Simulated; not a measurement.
# Lu2Si2Au2, a composed functional: a self-consistent calculation at fixed positions

Program: an electronic-structure code (development build), plane waves with its own PAW datasets. The cell matches entry 1510227 of the Crystallography Open Database, at 1.018 times its volume per atom.

## Input

Lengths are in Å, energies in eV and positions fractional. Keys for the starting density, mixing and convergence are left out.

```yaml
crystal:
  lattice:
    - [2.146214, 3.717352, 0.0]
    - [-2.146214, 3.717352, 0.0]
    - [0.0, 0.0, 7.193615]
  atoms:
    - { symbol: Lu, position: [0.0, 0.0, 0.0] }
    - { symbol: Lu, position: [0.0, 0.0, 0.5] }
    - { symbol: Si, position: [0.3333, 0.3334, 0.295] }
    - { symbol: Si, position: [0.3334, 0.3333, 0.705] }
    - { symbol: Au, position: [0.6667, 0.6666, 0.222] }
    - { symbol: Au, position: [0.6666, 0.6667, 0.778] }
kpoints:
  mp_grid: { grid: [5, 5, 3], shift: [0.0, 0.0, 0.5] }
magnetization:
  spin_polarized: false
scf:
  occupations: { method: cold, width: 0.266 }
  lower_state_search: "off"
hamiltonian:
  pseudopotentials: { kind: paw }
  xc: { exchange: pbe, correlation: pbe }
basis:
  ecutwfc: 420
```

## Result

- Free energy: -57039.6793 eV per cell, -9506.6132 eV per atom (its zero depends on the PAW datasets)
- Energy extrapolated to zero smearing: -57039.6722 eV per cell
- Valence electrons: 96
- k-points at the start of the run: 24
- Spin: not polarised

Electrons near each atom are the smooth valence density's integral over a sphere (radii in Å: Lu 1.40, Si 1.40, Au 1.40). The spheres may overlap, only waves up to 11 Å⁻¹ are summed, and the values aren't ionic charges.

| Atom | Electrons |
|---|---|
| Lu 1 | 22.87 |
| Lu 2 | 22.95 |
| Si 3 | 3.49 |
| Si 4 | 3.49 |
| Au 5 | 18.08 |
| Au 6 | 18.08 |

Long-wave Fourier components of the smooth valence density, as the integral over the cell of the density times exp(-iG·r), in electrons:

| h k l | d, Å | Re | Im |
|---|---|---|---|
| 0 0 1 | 7.194 | 4.25 | 0.00 |
| 1 1 0 | 3.717 | 22.8 | -20.8 |
| 0 1 0 | 3.717 | 22.8 | 20.8 |
| 1 0 0 | 3.717 | 22.8 | 20.8 |
| 0 0 2 | 3.597 | 9.83 | 0.00 |
| 1 1 1 | 3.303 | -1.83 | -4.55 |
| 1 1 -1 | 3.303 | -1.83 | -4.55 |
| 0 1 1 | 3.303 | -1.84 | 4.56 |
| 0 1 -1 | 3.303 | -1.83 | 4.54 |
| 1 0 1 | 3.303 | -1.83 | 4.54 |
| 1 0 -1 | 3.303 | -1.84 | 4.56 |
| 1 1 2 | 2.585 | 41.1 | 15.4 |
| 1 1 -2 | 2.585 | 41.1 | 15.4 |
| 0 1 2 | 2.585 | 41.1 | -15.4 |

This state isn't known to be the ground state.
